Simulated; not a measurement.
# Ca2, PBE: a self-consistent calculation at fixed positions

Program: an electronic-structure code (development build), plane waves with its own PAW datasets. The cell is a known structure type with other elements put in, then strained and with its atoms displaced. It was generated, and needn't be a real material.

## Input

Lengths are in Å, energies in eV and positions fractional. Keys for the starting density, mixing and convergence are left out.

```yaml
crystal:
  lattice:
    - [1.752493, 3.032346, -0.109487]
    - [-1.751029, 3.031501, -0.078261]
    - [-0.049601, -0.172185, 5.412983]
  atoms:
    - { symbol: Ca, position: [0.353253, 0.327764, 0.229415] }
    - { symbol: Ca, position: [0.661787, 0.653835, 0.755658] }
kpoints:
  mp_grid: { grid: [6, 6, 4], shift: [0.5, 0.0, 0.5] }
magnetization:
  spin_polarized: false
scf:
  occupations: { method: fermi_dirac, width: 0.0331 }
  lower_state_search: "off"
hamiltonian:
  pseudopotentials: { kind: paw }
  xc: pbe
basis:
  ecutwfc: 420
```

## Result

- Free energy: -3632.8217 eV per cell, -1816.4108 eV per atom (its zero depends on the PAW datasets)
- Energy extrapolated to zero smearing: -3632.8181 eV per cell
- Valence electrons: 20
- k-points at the start of the run: 72
- Spin: not polarised

Electrons near each atom are the smooth valence density's integral over a sphere (radii in Å: Ca 1.40). The spheres may overlap, only waves up to 11 Å⁻¹ are summed, and the values aren't ionic charges.

| Atom | Electrons |
|---|---|
| Ca 1 | 8.56 |
| Ca 2 | 8.56 |

Long-wave Fourier components of the smooth valence density, as its integral over the cell times exp(-iG·r), in electrons:

| h k l | d, Å | Re | Im |
|---|---|---|---|
| 0 0 1 | 5.404 | 1.33 | 0.06 |
| 0 1 0 | 3.033 | -5.72 | -0.33 |
| 1 0 0 | 3.032 | -6.24 | 0.29 |
| 1 1 0 | 3.027 | -4.51 | -0.05 |
| 1 1 -1 | 2.715 | -9.61 | 0.35 |
| 0 0 2 | 2.702 | -9.97 | -0.94 |
| 1 0 -1 | 2.699 | 7.90 | -0.74 |
| 0 1 -1 | 2.663 | 8.19 | 0.09 |
| 0 1 1 | 2.627 | -8.83 | -0.93 |
| 1 0 1 | 2.593 | -8.54 | 0.00 |
| 1 1 1 | 2.573 | 8.59 | 0.49 |
| 1 1 -2 | 2.082 | 1.98 | -0.17 |
| 1 0 -2 | 2.066 | 5.25 | -0.75 |
| 0 1 -2 | 2.034 | 4.87 | -0.17 |

This state isn't known to be the ground state.
